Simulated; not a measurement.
# As2Cs2H4O8, r2SCAN: a self-consistent calculation at fixed positions

Program: an electronic-structure code (development build), plane waves with its own PAW datasets. The cell matches entry 1530078 of the Crystallography Open Database, at 0.975 times its volume per atom.

## Input

Lengths are in Å, energies in eV and positions fractional. Keys for the starting density, mixing and convergence are left out.

```yaml
crystal:
  lattice:
    - [0.0, 5.504452, 3.901652]
    - [0.0, -5.504452, 3.901652]
    - [5.709202, 0.0, -3.901652]
  atoms:
    - { symbol: As, position: [0.0, 0.0, 0.0] }
    - { symbol: As, position: [0.75, 0.25, 0.5] }
    - { symbol: Cs, position: [0.4877, 0.4877, 0.0] }
    - { symbol: Cs, position: [0.2377, 0.7377, 0.5] }
    - { symbol: H, position: [0.0057, 0.6463, 0.9194] }
    - { symbol: H, position: [0.7269, 0.0863, 0.0806] }
    - { symbol: H, position: [0.8363, 0.9769, 0.5806] }
    - { symbol: H, position: [0.3963, 0.2557, 0.4194] }
    - { symbol: O, position: [0.2167, 0.2729, 0.2388] }
    - { symbol: O, position: [0.0341, 0.9779, 0.7612] }
    - { symbol: O, position: [0.7279, 0.2841, 0.2612] }
    - { symbol: O, position: [0.0229, 0.4667, 0.7388] }
    - { symbol: O, position: [0.0244, 0.7852, 0.0554] }
    - { symbol: O, position: [0.7298, 0.969, 0.9446] }
    - { symbol: O, position: [0.719, 0.9798, 0.4446] }
    - { symbol: O, position: [0.5352, 0.2744, 0.5554] }
kpoints:
  mp_grid: { grid: [3, 3, 3], shift: [0.5, 0.5, 0.0] }
magnetization:
  spin_polarized: false
scf:
  occupations: { method: fermi_dirac }
  lower_state_search: "off"
hamiltonian:
  pseudopotentials: { kind: paw }
  xc: r2scan
basis:
  ecutwfc: 500
```

## Result

- Free energy: -25715.6060 eV per cell, -1607.2254 eV per atom (its zero depends on the PAW datasets)
- Energy extrapolated to zero smearing: -25715.6060 eV per cell
- Valence electrons: 100
- k-points at the start of the run: 8
- Spin: not polarised

Electrons near each atom are the smooth valence density's integral over a sphere (radii in Å: As 1.40, Cs 1.40, H 0.66, O 0.95). The spheres may overlap, only waves up to 11 Å⁻¹ are summed, and the values aren't ionic charges.

| Atom | Electrons |
|---|---|
| As 1 | 16.92 |
| As 2 | 16.92 |
| Cs 3 | 6.70 |
| Cs 4 | 6.70 |
| H 5 | 0.94 |
| H 6 | 0.94 |
| H 7 | 0.94 |
| H 8 | 0.94 |
| O 9 | 5.78 |
| O 10 | 5.78 |
| O 11 | 5.78 |
| O 12 | 5.78 |
| O 13 | 5.99 |
| O 14 | 5.99 |
| O 15 | 5.99 |
| O 16 | 5.99 |

Long-wave Fourier components of the smooth valence density, as its integral over the cell times exp(-iG·r), in electrons:

| h k l | d, Å | Re | Im |
|---|---|---|---|
| 0 1 0 | 5.560 | 16.3 | -17.2 |
| 0 1 -1 | 5.560 | 17.2 | 16.3 |
| 1 0 0 | 5.560 | 17.2 | 16.3 |
| 1 0 -1 | 5.560 | 16.3 | -17.2 |
| 1 -1 1 | 3.963 | 33.3 | 0.00 |
| 1 -1 -1 | 3.963 | 33.3 | 0.00 |
| 0 1 1 | 3.267 | 2.33 | 17.2 |
| 0 1 -2 | 3.267 | 17.2 | -2.33 |
| 1 0 1 | 3.267 | 17.2 | -2.33 |
| 1 0 -2 | 3.267 | 2.33 | 17.2 |
| 1 1 0 | 3.221 | 27.2 | 19.2 |
| 1 1 -2 | 3.221 | 27.2 | 19.2 |
| 1 -2 0 | 3.189 | 17.2 | -1.35 |
| 1 -2 1 | 3.189 | 1.35 | 17.2 |

This state isn't known to be the ground state.
